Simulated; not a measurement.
# F2S2Sc2, PBE0: a self-consistent calculation at fixed positions

Program: an electronic-structure code (development build), plane waves with its own PAW datasets. The cell is a known structure type with other elements put in, then strained and with its atoms displaced. It was generated, and needn't be a real material.

## Input

Lengths are in Å, energies in eV and positions fractional. Keys for the starting density, mixing and convergence are left out.

```yaml
crystal:
  lattice:
    - [3.791579, 0.006509, -0.020373]
    - [0.006509, 3.747945, -0.032713]
    - [-0.035457, -0.056934, 6.694449]
  atoms:
    - { symbol: F, position: [0.692688, 0.254642, 0.96859] }
    - { symbol: F, position: [0.250173, 0.766752, 0.957245] }
    - { symbol: S, position: [0.244497, 0.168236, 0.647017] }
    - { symbol: S, position: [0.761507, 0.741187, 0.348904] }
    - { symbol: Sc, position: [0.239846, 0.213131, 0.222965] }
    - { symbol: Sc, position: [0.770815, 0.834812, 0.829801] }
kpoints:
  mp_grid: { grid: [3, 4, 2], shift: [0, 0, 0] }
magnetization:
  spin_polarized: false
scf:
  occupations: { method: fermi_dirac }
hamiltonian:
  pseudopotentials: { kind: paw }
  xc: pbe0
basis:
  ecutwfc: 420
```

## Result

The hybrid ran on the mesh above. Its free energy and density were then corrected to a 5×5×3 mesh, by adding the change that a PBE run showed between the two meshes.

- Free energy: -7703.6546 eV per cell, -1283.9424 eV per atom (its zero depends on the PAW datasets)
- Valence electrons: 48
- k-points at the start of the run: 14
- Spin: not polarised

Electrons near each atom are the smooth valence density's integral over a sphere (radii in Å: F 0.96, S 1.32, Sc 1.40). The spheres may overlap, only waves up to 11 Å⁻¹ are summed, and the values aren't ionic charges.

| Atom | Electrons |
|---|---|
| F 1 | 6.83 |
| F 2 | 6.81 |
| S 3 | 5.39 |
| S 4 | 5.30 |
| Sc 5 | 9.16 |
| Sc 6 | 9.92 |

Long-wave Fourier components of the smooth valence density, as its integral over the cell times exp(-iG·r), in electrons:

| h k l | d, Å | Re | Im |
|---|---|---|---|
| 0 0 1 | 6.693 | 12.8 | 2.06 |
| 1 0 0 | 3.791 | -0.30 | -0.49 |
| 0 1 0 | 3.748 | 7.51 | -0.36 |
| 0 0 2 | 3.347 | -1.78 | 8.52 |
| 1 0 -1 | 3.314 | 5.05 | 2.09 |
| 0 1 -1 | 3.294 | 8.52 | -1.57 |
| 1 0 1 | 3.284 | -8.46 | 1.80 |
| 0 1 1 | 3.246 | -5.52 | 4.43 |
| 1 1 0 | 2.670 | -3.60 | 1.94 |
| 1 -1 0 | 2.661 | 4.63 | -2.42 |
| 1 0 -2 | 2.522 | 6.50 | 2.19 |
| 0 1 -2 | 2.518 | 6.77 | 0.79 |
| 1 1 -1 | 2.497 | 12.1 | -0.84 |
| 1 0 2 | 2.496 | -11.1 | 1.95 |

This state isn't known to be the ground state.
